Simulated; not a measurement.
# Mn2Au2, PBE: a self-consistent calculation at fixed positions

Program: an electronic-structure code (development build), plane waves with its own PAW datasets. The cell is a known structure type with other elements put in, at an estimated volume. It was generated, and needn't be a real material.

## Input

Lengths are in Å, energies in eV and positions fractional. Keys for the starting density, mixing and convergence are left out.

```yaml
crystal:
  lattice:
    - [3.799682, 0.0, 0.0]
    - [-1.899841, 3.290622, 0.0]
    - [0.0, 0.0, 5.407919]
  atoms:
    - { symbol: Mn, position: [0.0, 0.0, 0.0] }
    - { symbol: Mn, position: [0.0, 0.0, 0.5] }
    - { symbol: Au, position: [0.33333, 0.66667, 0.25] }
    - { symbol: Au, position: [0.66666, 0.33333, 0.75] }
kpoints:
  mp_grid: { grid: [6, 6, 4], shift: [0.0, 0.0, 0.0] }
magnetization:
  spin_polarized: false
scf:
  occupations: { method: fermi_dirac }
  lower_state_search: "off"
hamiltonian:
  pseudopotentials: { kind: paw }
  xc: pbe
basis:
  ecutwfc: 420
```

## Result

- Free energy: -34092.5991 eV per cell, -8523.1498 eV per atom (its zero depends on the PAW datasets)
- Energy extrapolated to zero smearing: -34092.4419 eV per cell
- Valence electrons: 68
- k-points at the start of the run: 21
- Spin: not polarised

Electrons near each atom are the smooth valence density's integral over a sphere (radii in Å: Mn 1.40, Au 1.40). The spheres may overlap, only waves up to 11 Å⁻¹ are summed, and the values aren't ionic charges.

| Atom | Electrons |
|---|---|
| Mn 1 | 14.60 |
| Mn 2 | 14.60 |
| Au 3 | 17.98 |
| Au 4 | 17.98 |

Long-wave Fourier components of the smooth valence density, as its integral over the cell times exp(-iG·r), in electrons:

| h k l | d, Å | Re | Im |
|---|---|---|---|
| 0 1 0 | 3.291 | 9.28 | 0.00 |
| 1 0 0 | 3.291 | 9.28 | 0.00 |
| 1 -1 0 | 3.291 | 9.28 | 0.00 |
| 0 1 1 | 2.811 | 19.0 | 0.00 |
| 0 1 -1 | 2.811 | -19.0 | 0.00 |
| 1 0 1 | 2.811 | -19.0 | 0.00 |
| 1 0 -1 | 2.811 | 19.0 | 0.00 |
| 1 -1 1 | 2.811 | 19.0 | 0.00 |
| 1 -1 -1 | 2.811 | -19.0 | 0.00 |
| 0 0 2 | 2.704 | -1.73 | 0.00 |
| 0 1 2 | 2.089 | 23.1 | 0.00 |
| 0 1 -2 | 2.089 | 23.1 | 0.00 |
| 1 0 2 | 2.089 | 23.1 | 0.00 |
| 1 0 -2 | 2.089 | 23.1 | 0.00 |

This state isn't known to be the ground state.
